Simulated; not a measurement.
# S3Pb2Rb2, r2SCAN: a self-consistent calculation at fixed positions

Program: an electronic-structure code (development build), plane waves with its own PAW datasets. The cell is a known structure type with other elements put in, then strained and with its atoms displaced. It was generated, and needn't be a real material.

## Input

Lengths are in Å, energies in eV and positions fractional. Keys for the starting density, mixing and convergence are left out.

```yaml
crystal:
  lattice:
    - [3.324993, 5.745233, 0.024325]
    - [-3.335389, 5.751235, 0.006206]
    - [0.018451, -3.817573, 5.506905]
  atoms:
    - { symbol: S, position: [0.999979, 0.997674, 0.491747], spin: 0.1429 }
    - { symbol: S, position: [0.504319, 0.977911, 0.478724], spin: 0.1429 }
    - { symbol: S, position: [0.9863, 0.496445, 0.491163], spin: 0.1429 }
    - { symbol: Pb, position: [0.247834, 0.257338, 0.730861], spin: 0.1429 }
    - { symbol: Pb, position: [0.757389, 0.764984, 0.306901], spin: 0.1429 }
    - { symbol: Rb, position: [0.977433, 0.009264, 0.999822], spin: 0.1429 }
    - { symbol: Rb, position: [0.474544, 0.509513, 0.507154], spin: 0.1429 }
kpoints:
  mp_grid: { grid: [4, 4, 3], shift: [0.0, 0.0, 0.0] }
magnetization:
  spin_polarized: true
scf:
  occupations: { method: fermi_dirac, width: 0.02 }
hamiltonian:
  pseudopotentials: { kind: paw }
  xc: r2scan
basis:
  ecutwfc: 500
total_charge: -1.0
```

## Result

- Free energy: -33106.4219 eV per cell, -4729.4888 eV per atom (its zero depends on the PAW datasets)
- Energy extrapolated to zero smearing: -33106.4201 eV per cell
- Valence electrons: 65
- k-points at the start of the run: 26
- Spin: collinear, with every site's spin moment under 0.01 μB

Electrons near each atom are the smooth valence density's integral over a sphere (radii in Å: S 1.32, Pb 1.40, Rb 1.40). The spheres may overlap, only waves up to 11 Å⁻¹ are summed, and the values aren't ionic charges.

| Atom | Electrons |
|---|---|
| S 1 | 5.72 |
| S 2 | 6.05 |
| S 3 | 5.91 |
| Pb 4 | 12.43 |
| Pb 5 | 12.99 |
| Rb 6 | 7.50 |
| Rb 7 | 7.51 |

Long-wave Fourier components of the smooth valence density, as its integral over the cell times exp(-iG·r), in electrons:

| h k l | d, Å | Re | Im |
|---|---|---|---|
| 0 0 1 | 5.517 | -19.7 | -0.24 |
| 1 0 0 | 5.451 | 5.46 | 0.42 |
| 0 1 0 | 5.443 | 5.24 | 0.61 |
| 1 1 -1 | 5.421 | 8.90 | 0.03 |
| 0 1 -1 | 4.736 | -12.6 | -1.45 |
| 1 1 0 | 4.733 | -12.8 | 2.05 |
| 1 0 -1 | 4.710 | -12.7 | -0.51 |
| 1 0 1 | 3.372 | 22.1 | -1.23 |
| 0 1 1 | 3.359 | 22.1 | -4.61 |
| 1 1 -2 | 3.350 | 21.1 | 3.75 |
| 1 -1 0 | 3.330 | 22.6 | 3.09 |
| 1 2 -1 | 3.324 | 22.4 | 0.08 |
| 2 1 -1 | 3.319 | 22.1 | 3.36 |
| 1 1 1 | 2.875 | 5.97 | 0.15 |

This state isn't known to be the ground state.
